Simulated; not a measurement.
# S8Mo6Cd, a composed functional: a self-consistent calculation at fixed positions

Program: an electronic-structure code (development build), plane waves with its own PAW datasets. The cell is a known structure type with other elements put in, at an estimated volume. It was generated, and needn't be a real material.

## Input

Lengths are in Å, energies in eV and positions fractional. Keys for the starting density, mixing and convergence are left out.

```yaml
crystal:
  lattice:
    - [6.55007996, 0.0, 0.0]
    - [0.07155865, 6.54968762, 0.0]
    - [0.07155865, 0.07078302, 6.54930433]
  atoms:
    - { symbol: S, position: [0.2397, 0.2397, 0.2397] }
    - { symbol: S, position: [0.7603, 0.7603, 0.7603] }
    - { symbol: S, position: [0.3772, 0.1266, 0.7468] }
    - { symbol: S, position: [0.7468, 0.3772, 0.1266] }
    - { symbol: S, position: [0.1266, 0.7468, 0.3772] }
    - { symbol: S, position: [0.6228, 0.8734, 0.2532] }
    - { symbol: S, position: [0.2532, 0.6228, 0.8734] }
    - { symbol: S, position: [0.8734, 0.2532, 0.6228] }
    - { symbol: Mo, position: [0.225, 0.41815, 0.56046] }
    - { symbol: Mo, position: [0.56046, 0.225, 0.41815] }
    - { symbol: Mo, position: [0.41815, 0.56046, 0.225] }
    - { symbol: Mo, position: [0.775, 0.58185, 0.43954] }
    - { symbol: Mo, position: [0.43954, 0.775, 0.58185] }
    - { symbol: Mo, position: [0.58185, 0.43954, 0.775] }
    - { symbol: Cd, position: [0.0, 0.0, 0.0] }
kpoints:
  mp_grid: { grid: [3, 3, 3], shift: [0.5, 0.5, 0.5] }
magnetization:
  spin_polarized: false
scf:
  occupations: { method: fermi_dirac, width: 0.0154 }
  lower_state_search: "off"
hamiltonian:
  pseudopotentials: { kind: paw }
  xc:
    exchange: { pbe: { weight: 1.0, kappa: 0.505, mu: 0.1666 } }
    correlation: pbesol
basis:
  ecutwfc: 420
```

## Result

- Free energy: -44899.7886 eV per cell, -2993.3192 eV per atom (its zero depends on the PAW datasets)
- Energy extrapolated to zero smearing: -44899.7865 eV per cell
- Valence electrons: 152
- k-points at the start of the run: 6
- Spin: not polarised

Electrons near each atom are the smooth valence density's integral over a sphere (radii in Å: S 1.32, Mo 1.40, Cd 1.40). The spheres may overlap, only waves up to 11 Å⁻¹ are summed, and the values aren't ionic charges.

| Atom | Electrons |
|---|---|
| S 1 | 5.48 |
| S 2 | 5.48 |
| S 3 | 5.45 |
| S 4 | 5.45 |
| S 5 | 5.45 |
| S 6 | 5.45 |
| S 7 | 5.45 |
| S 8 | 5.45 |
| Mo 9 | 12.91 |
| Mo 10 | 12.91 |
| Mo 11 | 12.91 |
| Mo 12 | 12.91 |
| Mo 13 | 12.91 |
| Mo 14 | 12.91 |
| Cd 15 | 18.48 |

Long-wave Fourier components of the smooth valence density, as its integral over the cell times exp(-iG·r), in electrons:

| h k l | d, Å | Re | Im |
|---|---|---|---|
| 0 0 1 | 6.549 | -21.6 | 0.00 |
| 0 1 0 | 6.549 | -21.6 | 0.00 |
| 1 0 0 | 6.549 | -21.6 | 0.00 |
| 0 1 1 | 4.656 | 24.3 | 0.00 |
| 1 0 1 | 4.656 | 24.3 | 0.00 |
| 1 1 0 | 4.656 | 24.3 | 0.00 |
| 0 1 -1 | 4.606 | 23.1 | 0.00 |
| 1 -1 0 | 4.606 | 23.1 | 0.00 |
| 1 0 -1 | 4.606 | 23.1 | 0.00 |
| 1 1 1 | 3.823 | 29.8 | 0.00 |
| 1 1 -1 | 3.768 | 19.7 | 0.00 |
| 1 -1 1 | 3.768 | 19.7 | 0.00 |
| 1 -1 -1 | 3.768 | 19.7 | 0.00 |
| 0 0 2 | 3.275 | 7.24 | 0.00 |

This state isn't known to be the ground state.
